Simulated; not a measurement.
# H4O8S2, PBE: a self-consistent calculation at fixed positions

Program: an electronic-structure code (development build), plane waves with its own PAW datasets. The cell is a slab in vacuum. It was generated, and needn't be a real material.

## Input

Lengths are in Å, energies in eV and positions fractional. Keys for the starting density, mixing and convergence are left out.

```yaml
crystal:
  lattice:
    - [4.633691, 0.0, 0.0]
    - [-2.003134, -8.061438, 0.0]
    - [0.0, 0.0, 17.90231708]
  atoms:
    - { symbol: H, position: [0.168538, 0.659927, 0.47391158] }
    - { symbol: H, position: [0.840787, 0.937249, 0.5348332] }
    - { symbol: H, position: [0.493086, 0.407511, 0.46646523] }
    - { symbol: H, position: [0.815318, 0.133749, 0.40464556] }
    - { symbol: O, position: [0.955321, 0.686385, 0.41552789] }
    - { symbol: O, position: [0.113522, 0.903868, 0.56192445] }
    - { symbol: O, position: [0.714412, 0.382575, 0.52303972] }
    - { symbol: O, position: [0.08568, 0.259837, 0.59535445] }
    - { symbol: O, position: [0.315067, 0.678308, 0.51432861] }
    - { symbol: O, position: [0.638291, 0.936612, 0.52135026] }
    - { symbol: O, position: [0.350894, 0.391424, 0.4266759] }
    - { symbol: O, position: [0.025116, 0.141723, 0.41636982] }
    - { symbol: S, position: [0.361654, 0.826804, 0.57488353] }
    - { symbol: S, position: [0.842345, 0.336211, 0.58843289] }
kpoints:
  mp_grid: { grid: [4, 3, 1], shift: [0.0, 0.0, 0.0] }
magnetization:
  spin_polarized: false
scf:
  occupations: { method: fermi_dirac }
hamiltonian:
  pseudopotentials: { kind: paw }
  xc: pbe
basis:
  ecutwfc: 420
efield:
  axis: 3
  dipole_correction: true
```

## Result

- Free energy: -6389.6700 eV per cell, -456.4050 eV per atom (its zero depends on the PAW datasets)
- Energy extrapolated to zero smearing: -6389.4305 eV per cell
- Valence electrons: 64
- k-points at the start of the run: 7
- Spin: not polarised

Electrons near each atom are the smooth valence density's integral over a sphere (radii in Å: H 0.66, O 0.95, S 1.32). The spheres may overlap, only waves up to 11 Å⁻¹ are summed, and the values aren't ionic charges.

| Atom | Electrons |
|---|---|
| H 1 | 1.03 |
| H 2 | 1.08 |
| H 3 | 1.12 |
| H 4 | 1.01 |
| O 5 | 5.16 |
| O 6 | 5.93 |
| O 7 | 5.94 |
| O 8 | 5.86 |
| O 9 | 5.94 |
| O 10 | 5.89 |
| O 11 | 5.48 |
| O 12 | 5.46 |
| S 13 | 7.51 |
| S 14 | 8.05 |

Long-wave Fourier components of the smooth valence density, as its integral over the cell times exp(-iG·r), in electrons:

| h k l | d, Å | Re | Im |
|---|---|---|---|
| 0 0 1 | 17.902 | -57.5 | 4.03 |
| 0 0 2 | 8.951 | 40.6 | -6.83 |
| 0 1 0 | 8.061 | -0.21 | -1.63 |
| 0 1 1 | 7.351 | 0.65 | 2.92 |
| 0 1 -1 | 7.351 | -0.35 | -2.24 |
| 0 1 2 | 5.990 | -0.14 | -1.97 |
| 0 1 -2 | 5.990 | 0.08 | 7.71 |
| 0 0 3 | 5.967 | -19.4 | 7.99 |
| 0 1 3 | 4.796 | -1.40 | -0.03 |
| 0 1 -3 | 4.796 | 1.50 | -12.9 |
| 1 0 0 | 4.497 | 8.82 | -4.70 |
| 0 0 4 | 4.476 | 0.69 | -8.03 |
| 1 -1 0 | 4.405 | -2.57 | 5.31 |
| 1 0 1 | 4.361 | -6.43 | 3.41 |

This state isn't known to be the ground state.
